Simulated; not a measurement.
# Mn4Y4Ge4, r2SCAN: a self-consistent calculation at fixed positions

Program: an electronic-structure code (development build), plane waves with its own PAW datasets. The cell is a crystal's, with a point defect. It was generated, and needn't be a real material.

## Input

Lengths are in Å, energies in eV and positions fractional. Keys for the starting density, mixing and convergence are left out.

```yaml
crystal:
  lattice:
    - [7.238866, 0.13628, 0.018111]
    - [0.079469, 4.118632, 0.045755]
    - [0.021009, 0.091019, 8.322913]
  atoms:
    - { symbol: Mn, position: [0.156651, 0.233809, 0.028484] }
    - { symbol: Mn, position: [0.342705, 0.722846, 0.555941] }
    - { symbol: "Y", position: [0.647542, 0.254665, 0.469416] }
    - { symbol: Mn, position: [0.84716, 0.750211, 0.941168] }
    - { symbol: Ge, position: [0.264711, 0.231846, 0.361548] }
    - { symbol: Ge, position: [0.237874, 0.767977, 0.871493] }
    - { symbol: Ge, position: [0.781863, 0.277995, 0.177933] }
    - { symbol: Ge, position: [0.713805, 0.732801, 0.646367] }
    - { symbol: "Y", position: [0.030768, 0.237537, 0.667223] }
    - { symbol: "Y", position: [0.475141, 0.743983, 0.182968] }
    - { symbol: Mn, position: [0.524003, 0.314812, 0.830189] }
    - { symbol: "Y", position: [0.958495, 0.733419, 0.317115] }
kpoints:
  mp_grid: { grid: [3, 5, 2], shift: [0.0, 0.5, 0.0] }
magnetization:
  spin_polarized: false
scf:
  occupations: { method: fermi_dirac }
  lower_state_search: "off"
hamiltonian:
  pseudopotentials: { kind: paw }
  xc: r2scan
basis:
  ecutwfc: 500
```

## Result

- Free energy: -48261.4564 eV per cell, -4021.7880 eV per atom (its zero depends on the PAW datasets)
- Energy extrapolated to zero smearing: -48261.1011 eV per cell
- Valence electrons: 160
- k-points at the start of the run: 16
- Spin: not polarised

Electrons near each atom are the smooth valence density's integral over a sphere (radii in Å: Mn 1.40, Y 1.40, Ge 1.40). The spheres may overlap, only waves up to 11 Å⁻¹ are summed, and the values aren't ionic charges.

| Atom | Electrons |
|---|---|
| Mn 1 | 14.21 |
| Mn 2 | 14.24 |
| Y 3 | 9.28 |
| Mn 4 | 14.03 |
| Ge 5 | 13.09 |
| Ge 6 | 13.02 |
| Ge 7 | 13.22 |
| Ge 8 | 13.22 |
| Y 9 | 8.85 |
| Y 10 | 8.83 |
| Mn 11 | 13.94 |
| Y 12 | 8.99 |

Long-wave Fourier components of the smooth valence density, as the integral over the cell of the density times exp(-iG·r), in electrons:

| h k l | d, Å | Re | Im |
|---|---|---|---|
| 0 0 1 | 8.321 | 4.64 | 6.77 |
| 1 0 0 | 7.235 | -2.97 | -3.56 |
| 1 0 1 | 5.472 | 13.7 | -6.33 |
| 1 0 -1 | 5.448 | 12.7 | 7.94 |
| 0 0 2 | 4.161 | 4.49 | 5.58 |
| 0 1 0 | 4.116 | -7.00 | 0.87 |
| 0 1 1 | 3.722 | -18.0 | -6.63 |
| 0 1 -1 | 3.657 | 19.8 | -0.86 |
| 1 1 0 | 3.637 | 1.67 | -6.62 |
| 2 0 0 | 3.617 | -27.0 | 3.72 |
| 1 0 2 | 3.614 | 22.1 | -12.8 |
| 1 0 -2 | 3.600 | -12.3 | -12.1 |
| 1 -1 0 | 3.520 | 10.9 | -5.09 |
| 1 1 1 | 3.360 | -8.27 | 8.10 |

This state isn't known to be the ground state. Spin polarisation was switched off, and a magnetic state may lie much lower.
